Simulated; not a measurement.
# In2Te4K2, a composed functional: a self-consistent calculation at fixed positions

Program: an electronic-structure code (development build), plane waves with its own PAW datasets. The cell is strained, with displaced atoms. It was generated, and needn't be a real material.

## Input

Lengths are in Å, energies in eV and positions fractional. Keys for the starting density, mixing and convergence are left out.

```yaml
crystal:
  lattice:
    - [-4.295987, 4.324054, 3.566298]
    - [4.422256, -4.274713, 3.654989]
    - [4.3568, 4.335526, -3.509412]
  atoms:
    - { symbol: In, position: [0.776235, 0.261368, 0.501941] }
    - { symbol: In, position: [0.244068, 0.764414, 0.494265] }
    - { symbol: Te, position: [0.689516, 0.161155, 0.833869] }
    - { symbol: Te, position: [0.188745, 0.327022, 0.513307] }
    - { symbol: Te, position: [0.320547, 0.84891, 0.142191] }
    - { symbol: Te, position: [0.804768, 0.66711, 0.496295] }
    - { symbol: K, position: [0.262863, 0.293273, 0.008681] }
    - { symbol: K, position: [0.751655, 0.7548, 0.035263] }
kpoints:
  mp_grid: { grid: [3, 3, 3], shift: [0.0, 0.0, 0.5] }
magnetization:
  spin_polarized: false
scf:
  occupations: { method: methfessel_paxton, width: 0.0235 }
  lower_state_search: "off"
hamiltonian:
  pseudopotentials: { kind: paw }
  xc: { exchange: rpw86, correlation: pbe }
basis:
  ecutwfc: 420
```

## Result

- Free energy: -42534.6978 eV per cell, -5316.8372 eV per atom (its zero depends on the PAW datasets)
- Energy extrapolated to zero smearing: -42534.6978 eV per cell
- Valence electrons: 108
- k-points at the start of the run: 14
- Spin: not polarised

Electrons near each atom are the smooth valence density's integral over a sphere (radii in Å: In 1.40, Te 1.40, K 1.40). The spheres may overlap, only waves up to 11 Å⁻¹ are summed, and the values aren't ionic charges.

| Atom | Electrons |
|---|---|
| In 1 | 11.50 |
| In 2 | 11.41 |
| Te 3 | 14.16 |
| Te 4 | 14.15 |
| Te 5 | 14.13 |
| Te 6 | 14.14 |
| K 7 | 7.84 |
| K 8 | 7.84 |

Long-wave Fourier components of the smooth valence density, as the integral over the cell of the density times exp(-iG·r), in electrons:

| h k l | d, Å | Re | Im |
|---|---|---|---|
| 0 0 1 | 6.205 | -19.4 | -0.32 |
| 1 -1 0 | 6.122 | -16.5 | 1.23 |
| 0 1 0 | 5.669 | 0.49 | -0.47 |
| 1 0 0 | 5.580 | 0.48 | 0.42 |
| 0 1 -1 | 5.509 | -1.88 | 1.74 |
| 1 0 -1 | 5.484 | -0.11 | -2.11 |
| 1 -1 -1 | 4.387 | 7.26 | 3.52 |
| 1 -1 1 | 4.329 | -1.80 | -0.68 |
| 1 1 -1 | 3.609 | 15.0 | 1.85 |
| 0 1 1 | 3.509 | 32.4 | 0.92 |
| 1 0 1 | 3.473 | -28.9 | -0.83 |
| 1 -2 0 | 3.461 | -39.6 | -0.91 |
| 1 -2 1 | 3.410 | 23.6 | -0.61 |
| 1 0 -2 | 3.403 | 28.7 | -3.61 |

This state isn't known to be the ground state.
